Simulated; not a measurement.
# YGe2Al2, PBE: a self-consistent calculation at fixed positions

Program: an electronic-structure code (development build), plane waves with its own PAW datasets. The cell matches entry 1537030 of the Crystallography Open Database, at 1.049 times its volume per atom.

## Input

Lengths are in Å, energies in eV and positions fractional. Keys for the starting density, mixing and convergence are left out.

```yaml
crystal:
  lattice:
    - [4.272206, 0.0, 0.0]
    - [-2.136103, 3.699843, 0.0]
    - [0.0, 0.0, 6.806067]
  atoms:
    - { symbol: "Y", position: [0.0, 0.0, 0.0] }
    - { symbol: Ge, position: [0.3333, 0.6667, 0.2573] }
    - { symbol: Ge, position: [0.6667, 0.3333, 0.7427] }
    - { symbol: Al, position: [0.3333, 0.6667, 0.642] }
    - { symbol: Al, position: [0.6667, 0.3333, 0.358] }
kpoints:
  mp_grid: { grid: [5, 5, 3], shift: [0.0, 0.0, 0.5] }
magnetization:
  spin_polarized: false
scf:
  occupations: { method: fermi_dirac }
  lower_state_search: "off"
hamiltonian:
  pseudopotentials: { kind: paw }
  xc: pbe
basis:
  ecutwfc: 420
```

## Result

- Free energy: -13515.8117 eV per cell, -2703.1623 eV per atom (its zero depends on the PAW datasets)
- Energy extrapolated to zero smearing: -13515.7884 eV per cell
- Valence electrons: 45
- k-points at the start of the run: 24
- Spin: not polarised

Electrons near each atom are the smooth valence density's integral over a sphere (radii in Å: Y 1.40, Ge 1.40, Al 1.40). The spheres may overlap, only waves up to 11 Å⁻¹ are summed, and the values aren't ionic charges.

| Atom | Electrons |
|---|---|
| Y 1 | 8.83 |
| Ge 2 | 13.18 |
| Ge 3 | 13.18 |
| Al 4 | 2.14 |
| Al 5 | 2.14 |

Long-wave Fourier components of the smooth valence density, as its integral over the cell times exp(-iG·r), in electrons:

| h k l | d, Å | Re | Im |
|---|---|---|---|
| 0 0 1 | 6.806 | 5.27 | 0.00 |
| 0 1 0 | 3.700 | -5.34 | 0.00 |
| 1 0 0 | 3.700 | -5.34 | 0.00 |
| 1 -1 0 | 3.700 | -5.35 | 0.00 |
| 0 0 2 | 3.403 | -15.1 | 0.00 |
| 0 1 1 | 3.251 | 23.2 | 0.00 |
| 0 1 -1 | 3.251 | -10.2 | 0.00 |
| 1 0 1 | 3.251 | -10.2 | 0.00 |
| 1 0 -1 | 3.251 | 23.2 | 0.00 |
| 1 -1 1 | 3.251 | 23.2 | 0.00 |
| 1 -1 -1 | 3.251 | -10.2 | 0.00 |
| 0 1 2 | 2.505 | 11.5 | 0.00 |
| 0 1 -2 | 2.505 | 13.9 | 0.00 |
| 1 0 2 | 2.505 | 13.9 | 0.00 |

This state isn't known to be the ground state.
